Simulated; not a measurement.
# Y2Cl6, HSE06: a self-consistent calculation at fixed positions

Program: an electronic-structure code (development build), plane waves with its own PAW datasets. The cell is a known structure type with other elements put in, at an estimated volume, with no exact symmetry. It was generated, and needn't be a real material.

## Input

Lengths are in Å, energies in eV and positions fractional. Keys for the starting density, mixing and convergence are left out.

```yaml
crystal:
  lattice:
    - [6.57558334, -0.03276258, 0.04191473]
    - [-3.31616444, 5.79414011, 0.04245703]
    - [-3.26103881, 2.00556132, 5.81386257]
  atoms:
    - { symbol: "Y", position: [0.984534, 0.982444, 0.008097] }
    - { symbol: "Y", position: [0.508787, 0.50671, 0.500227] }
    - { symbol: Cl, position: [0.149038, 0.65063, 0.265145] }
    - { symbol: Cl, position: [0.381746, 0.277708, 0.257695] }
    - { symbol: Cl, position: [0.745685, 0.847687, 0.272609] }
    - { symbol: Cl, position: [0.853111, 0.332826, 0.771325] }
    - { symbol: Cl, position: [0.654943, 0.729562, 0.76595] }
    - { symbol: Cl, position: [0.256333, 0.146648, 0.738579] }
kpoints:
  mp_grid: { grid: [2, 2, 2], shift: [0, 0, 0] }
magnetization:
  spin_polarized: false
scf:
  occupations: { method: fermi_dirac }
hamiltonian:
  pseudopotentials: { kind: paw }
  xc: hse06
basis:
  ecutwfc: 420
```

## Result

The hybrid ran on the mesh above. Its free energy and density were then corrected to a 4×4×3 mesh, by adding the change that a PBE run showed between the two meshes.

- Free energy: -14200.5870 eV per cell, -1775.0734 eV per atom (its zero depends on the PAW datasets)
- Valence electrons: 64
- k-points at the start of the run: 8
- Spin: not polarised

Electrons near each atom are the smooth valence density's integral over a sphere (radii in Å: Y 1.40, Cl 1.28). The spheres may overlap, only waves up to 11 Å⁻¹ are summed, and the values aren't ionic charges.

| Atom | Electrons |
|---|---|
| Y 1 | 8.97 |
| Y 2 | 9.20 |
| Cl 3 | 6.37 |
| Cl 4 | 6.34 |
| Cl 5 | 6.42 |
| Cl 6 | 6.37 |
| Cl 7 | 6.37 |
| Cl 8 | 6.35 |

Long-wave Fourier components of the smooth valence density, as its integral over the cell times exp(-iG·r), in electrons:

| h k l | d, Å | Re | Im |
|---|---|---|---|
| 0 0 1 | 5.812 | -0.79 | -0.39 |
| 1 -1 -1 | 5.451 | -1.14 | 0.23 |
| 0 1 0 | 5.448 | -1.26 | 1.01 |
| 1 0 0 | 5.444 | -1.07 | 2.01 |
| 0 1 1 | 4.865 | 21.7 | 0.54 |
| 1 -1 0 | 4.794 | 22.1 | -0.64 |
| 1 0 -1 | 4.718 | 21.0 | 1.00 |
| 1 0 1 | 3.497 | 7.46 | 1.70 |
| 1 -1 -2 | 3.471 | 8.00 | 1.24 |
| 0 1 -1 | 3.443 | 5.75 | -0.46 |
| 1 -2 -1 | 3.338 | -1.36 | -0.35 |
| 1 1 0 | 3.308 | 2.45 | 1.44 |
| 2 -1 -1 | 3.288 | 1.96 | -0.22 |
| 0 1 2 | 3.015 | -0.59 | -0.30 |

This state isn't known to be the ground state.
